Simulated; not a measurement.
# Os2LuSi2, a composed functional: a self-consistent calculation at fixed positions

Program: an electronic-structure code (development build), plane waves with its own PAW datasets. The cell is strained, with displaced atoms. It was generated, and needn't be a real material.

## Input

Lengths are in Å, energies in eV and positions fractional. Keys for the starting density, mixing and convergence are left out.

```yaml
crystal:
  lattice:
    - [0.041509, 4.149567, 0.11622]
    - [4.115701, 0.041509, -0.015065]
    - [2.096109, 1.960502, -4.968312]
  atoms:
    - { symbol: Os, position: [0.752186, 0.264848, 0.486239] }
    - { symbol: Os, position: [0.240129, 0.759153, 0.507861] }
    - { symbol: Lu, position: [0.995891, 0.968852, 0.010079] }
    - { symbol: Si, position: [0.39215, 0.363497, 0.252984] }
    - { symbol: Si, position: [0.632756, 0.636475, 0.745203] }
kpoints:
  mp_grid: { grid: [3, 3, 2], shift: [0, 0, 0] }
magnetization:
  spin_polarized: false
scf:
  occupations: { method: methfessel_paxton, width: 0.0218 }
hamiltonian:
  pseudopotentials: { kind: paw }
  xc: { exchange: pbe, correlation: pbe, exx: { coeff: 0.185 } }
basis:
  ecutwfc: 420
```

## Result

The hybrid ran on the mesh above. Its free energy and density were then corrected to a 5×5×4 mesh, by adding the change that a PBE run showed between the two meshes.

- Free energy: -38773.4836 eV per cell, -7754.6967 eV per atom (its zero depends on the PAW datasets)
- Valence electrons: 65
- k-points at the start of the run: 10
- Spin: not polarised

Electrons near each atom are the smooth valence density's integral over a sphere (radii in Å: Os 1.40, Lu 1.40, Si 1.40). The spheres may overlap, only waves up to 11 Å⁻¹ are summed, and the values aren't ionic charges.

| Atom | Electrons |
|---|---|
| Os 1 | 15.14 |
| Os 2 | 15.11 |
| Lu 3 | 22.74 |
| Si 4 | 4.12 |
| Si 5 | 4.00 |

Long-wave Fourier components of the smooth valence density, as its integral over the cell times exp(-iG·r), in electrons:

| h k l | d, Å | Re | Im |
|---|---|---|---|
| 0 0 1 | 5.013 | -4.80 | -1.84 |
| 1 0 0 | 3.907 | 17.6 | 0.74 |
| 0 1 1 | 3.817 | 15.3 | 2.62 |
| 0 1 0 | 3.796 | 16.2 | 3.80 |
| 1 0 1 | 3.758 | 17.5 | -0.52 |
| 1 1 1 | 2.950 | 0.91 | 3.12 |
| 1 -1 0 | 2.891 | 1.02 | -4.80 |
| 1 0 -1 | 2.674 | 15.3 | 1.31 |
| 0 1 2 | 2.604 | 18.4 | 1.02 |
| 0 1 -1 | 2.584 | 17.4 | 3.87 |
| 1 1 0 | 2.581 | 30.3 | 2.65 |
| 1 -1 -1 | 2.553 | 30.3 | -0.42 |
| 1 0 2 | 2.534 | 14.7 | -1.71 |
| 0 0 2 | 2.506 | 28.3 | -1.39 |

This state isn't known to be the ground state.
